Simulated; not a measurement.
# HfC2O2, PBE: a self-consistent calculation at fixed positions

Program: an electronic-structure code (development build), plane waves with its own PAW datasets. The system is an isolated atom, molecule or cluster in a periodic box.

## Input

Lengths are in Å, energies in eV and positions fractional. Keys for the starting density, mixing and convergence are left out.

```yaml
crystal:
  lattice:
    - [9.856536, 0.0, 0.0]
    - [0.0, 12.450631, 0.0]
    - [0.0, 0.0, 11.382401]
  atoms:
    - { symbol: Hf, position: [0.501022693, 0.49601727, 0.500054748] }
    - { symbol: C, position: [0.582944641, 0.632798724, 0.616337861] }
    - { symbol: O, position: [0.624531474, 0.702760527, 0.674864825] }
    - { symbol: C, position: [0.418637748, 0.365051635, 0.381678144] }
    - { symbol: O, position: [0.375468526, 0.297239473, 0.325135175] }
kpoints:
  mp_grid: { grid: [1, 1, 1], shift: [0.0, 0.0, 0.0] }
magnetization:
  spin_polarized: false
scf:
  occupations: { method: methfessel_paxton, width: 0.048 }
  lower_state_search: "off"
hamiltonian:
  pseudopotentials: { kind: paw }
  xc: pbe
basis:
  ecutwfc: 420
```

## Result

- Free energy: -17350.5616 eV per cell, -3470.1123 eV per atom (its zero depends on the PAW datasets)
- Energy extrapolated to zero smearing: -17350.5548 eV per cell
- Valence electrons: 46
- k-points at the start of the run: 1
- Spin: not polarised

Electrons near each atom are the smooth valence density's integral over a sphere (radii in Å: Hf 1.40, C 1.06, O 0.95). The spheres may overlap, only waves up to 11 Å⁻¹ are summed, and the values aren't ionic charges.

| Atom | Electrons |
|---|---|
| Hf 1 | 23.78 |
| C 2 | 4.68 |
| O 3 | 5.92 |
| C 4 | 4.83 |
| O 5 | 5.97 |

Long-wave Fourier components of the smooth valence density, as its integral over the cell times exp(-iG·r), in electrons:

| h k l | d, Å | Re | Im |
|---|---|---|---|
| 0 1 0 | 12.451 | -33.7 | -0.65 |
| 0 0 1 | 11.382 | -36.0 | -0.02 |
| 1 0 0 | 9.857 | -39.5 | 0.20 |
| 0 1 1 | 8.401 | 15.9 | 0.59 |
| 0 1 -1 | 8.401 | 42.9 | 0.62 |
| 1 1 0 | 7.728 | 20.2 | 0.44 |
| 1 -1 0 | 7.728 | 41.0 | -0.83 |
| 1 0 1 | 7.451 | 22.6 | -0.17 |
| 1 0 -1 | 7.451 | 41.7 | -0.22 |
| 1 1 1 | 6.394 | -8.67 | -0.40 |
| 1 1 -1 | 6.394 | -35.3 | -0.41 |
| 1 -1 1 | 6.394 | -38.8 | 0.78 |
| 1 -1 -1 | 6.394 | -26.4 | 0.78 |
| 0 2 0 | 6.225 | 13.1 | 1.14 |

This state isn't known to be the ground state.
